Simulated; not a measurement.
# NSr2, r2SCAN: a self-consistent calculation at fixed positions

Program: an electronic-structure code (development build), plane waves with its own PAW datasets. The cell is a known structure type with other elements put in, then strained and with its atoms displaced. It was generated, and needn't be a real material.

## Input

Lengths are in Å, energies in eV and positions fractional. Keys for the starting density, mixing and convergence are left out.

```yaml
crystal:
  lattice:
    - [3.801749, -0.000522, -0.055895]
    - [-1.901327, 3.257755, 0.031984]
    - [-1.996014, 1.09401, 6.322366]
  atoms:
    - { symbol: "N", position: [0.028933, 0.997861, 0.012324] }
    - { symbol: Sr, position: [0.260096, 0.723202, 0.821554] }
    - { symbol: Sr, position: [0.741542, 0.308794, 0.186798] }
kpoints:
  mp_grid: { grid: [6, 6, 3], shift: [0.0, 0.5, 0.5] }
magnetization:
  spin_polarized: false
scf:
  occupations: { method: fermi_dirac, width: 0.0452 }
  lower_state_search: "off"
hamiltonian:
  pseudopotentials: { kind: paw }
  xc: r2scan
basis:
  ecutwfc: 500
```

## Result

- Free energy: -7496.3709 eV per cell, -2498.7903 eV per atom (its zero depends on the PAW datasets)
- Energy extrapolated to zero smearing: -7496.3662 eV per cell
- Valence electrons: 25
- k-points at the start of the run: 54
- Spin: not polarised

Electrons near each atom are the smooth valence density's integral over a sphere (radii in Å: N 1.02, Sr 1.40). The spheres may overlap, only waves up to 11 Å⁻¹ are summed, and the values aren't ionic charges.

| Atom | Electrons |
|---|---|
| N 1 | 4.89 |
| Sr 2 | 8.23 |
| Sr 3 | 8.28 |

Long-wave Fourier components of the smooth valence density, as the integral over the cell of the density times exp(-iG·r), in electrons:

| h k l | d, Å | Re | Im |
|---|---|---|---|
| 0 0 1 | 6.291 | 11.4 | -0.56 |
| 1 -1 -1 | 3.249 | 2.95 | -0.61 |
| 1 0 0 | 3.221 | 3.27 | -0.71 |
| 0 1 0 | 3.209 | 1.26 | 0.32 |
| 0 0 2 | 3.146 | -2.65 | -0.26 |
| 1 0 -1 | 3.124 | -5.39 | -0.58 |
| 0 1 1 | 3.082 | -5.74 | 0.96 |
| 1 -1 0 | 3.075 | -5.43 | -1.58 |
| 1 -1 -2 | 2.730 | 10.5 | 0.89 |
| 0 1 -1 | 2.678 | 9.50 | -0.15 |
| 1 0 1 | 2.664 | 10.3 | -1.08 |
| 1 0 -2 | 2.507 | -2.28 | -0.32 |
| 0 1 2 | 2.469 | -1.03 | 0.20 |
| 1 -1 1 | 2.445 | -2.07 | -1.07 |

This state isn't known to be the ground state.
